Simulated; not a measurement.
# Ir4Cm2, PBEsol: a self-consistent calculation at fixed positions

Program: an electronic-structure code (development build), plane waves with its own PAW datasets. The cell is strained, with displaced atoms. It was generated, and needn't be a real material.

## Input

Lengths are in Å, energies in eV and positions fractional. Keys for the starting density, mixing and convergence are left out.

```yaml
crystal:
  lattice:
    - [-0.001008, 3.866715, 3.863182]
    - [3.864274, -0.004175, 3.866349]
    - [3.861337, 3.866944, -0.001238]
  atoms:
    - { symbol: Ir, position: [0.616658, 0.632991, 0.611672], spin: 1, spin_axis: [0.70659, 0.70762, -0.00023] }
    - { symbol: Ir, position: [0.145331, 0.601808, 0.63807], spin: -1, spin_axis: [0.70659, 0.70762, -0.00023] }
    - { symbol: Ir, position: [0.534798, 0.657759, 0.135269], spin: 1, spin_axis: [0.70659, 0.70762, -0.00023] }
    - { symbol: Ir, position: [0.653172, 0.116044, 0.566983], spin: -1, spin_axis: [0.70659, 0.70762, -0.00023] }
    - { symbol: Cm, position: [0.960831, 0.05126, 0.972496], spin: 7, spin_axis: [0.70659, 0.70762, -0.00023] }
    - { symbol: Cm, position: [0.192969, 0.28322, 0.274604], spin: -7, spin_axis: [0.70659, 0.70762, -0.00023] }
kpoints:
  mp_grid: { grid: [4, 4, 4], shift: [0.5, 0.5, 0.5] }
magnetization:
  noncollinear: true
  spin_orbit: false
scf:
  occupations: { method: fermi_dirac }
hamiltonian:
  pseudopotentials: { kind: paw }
  xc: pbesol
basis:
  ecutwfc: 420
```

## Result

- Free energy: -79186.5986 eV per cell, -13197.7664 eV per atom (its zero depends on the PAW datasets)
- Energy extrapolated to zero smearing: -79186.5234 eV per cell
- Valence electrons: 104
- k-points at the start of the run: 32
- Spin: spinor wavefunctions
- Total spin moment of the cell: about (0.0, 0.0, 0.0) μB

Electrons near each atom are the smooth valence density's integral over a sphere (radii in Å: Ir 1.40, Cm 1.40). The spheres may overlap, only waves up to 11 Å⁻¹ are summed, and the values aren't ionic charges. The spin moments are the program's own, under a smooth weight round each atom that overlaps its neighbours', so an atom can show some of a neighbour's spin and they needn't add up to the total.

| Atom | Electrons | Spin moment (x, y, z), μB |
|---|---|---|
| Ir 1 | 16.02 | 0.01, 0.01, 0.00 |
| Ir 2 | 16.06 | 0.01, 0.01, 0.00 |
| Ir 3 | 16.01 | 0.00, 0.00, 0.00 |
| Ir 4 | 16.00 | 0.00, 0.00, 0.00 |
| Cm 5 | 15.47 | 4.25, 4.25, 0.00 |
| Cm 6 | 15.49 | -4.24, -4.24, 0.00 |

Long-wave Fourier components of the smooth valence density, as its integral over the cell times exp(-iG·r), in electrons:

| h k l | d, Å | Re | Im |
|---|---|---|---|
| 0 1 0 | 4.468 | -7.15 | 2.93 |
| 0 0 1 | 4.463 | -11.1 | 3.37 |
| 1 0 0 | 4.463 | -4.85 | 3.04 |
| 1 1 1 | 4.462 | -1.31 | -7.24 |
| 1 0 1 | 3.869 | -0.21 | 0.97 |
| 1 1 0 | 3.865 | 5.69 | -2.00 |
| 0 1 1 | 3.863 | 0.11 | 0.99 |
| 0 1 -1 | 2.736 | 16.2 | 0.30 |
| 1 -1 0 | 2.735 | 12.4 | 21.1 |
| 1 2 1 | 2.733 | 17.0 | -5.22 |
| 2 1 1 | 2.733 | 13.1 | 13.8 |
| 1 1 2 | 2.732 | 15.3 | 1.13 |
| 1 0 -1 | 2.732 | 16.4 | -4.99 |
| 1 -1 1 | 2.334 | 18.1 | -9.31 |

This state isn't known to be the ground state. An open f shell has many self-consistent states, and a run often ends in a higher one.
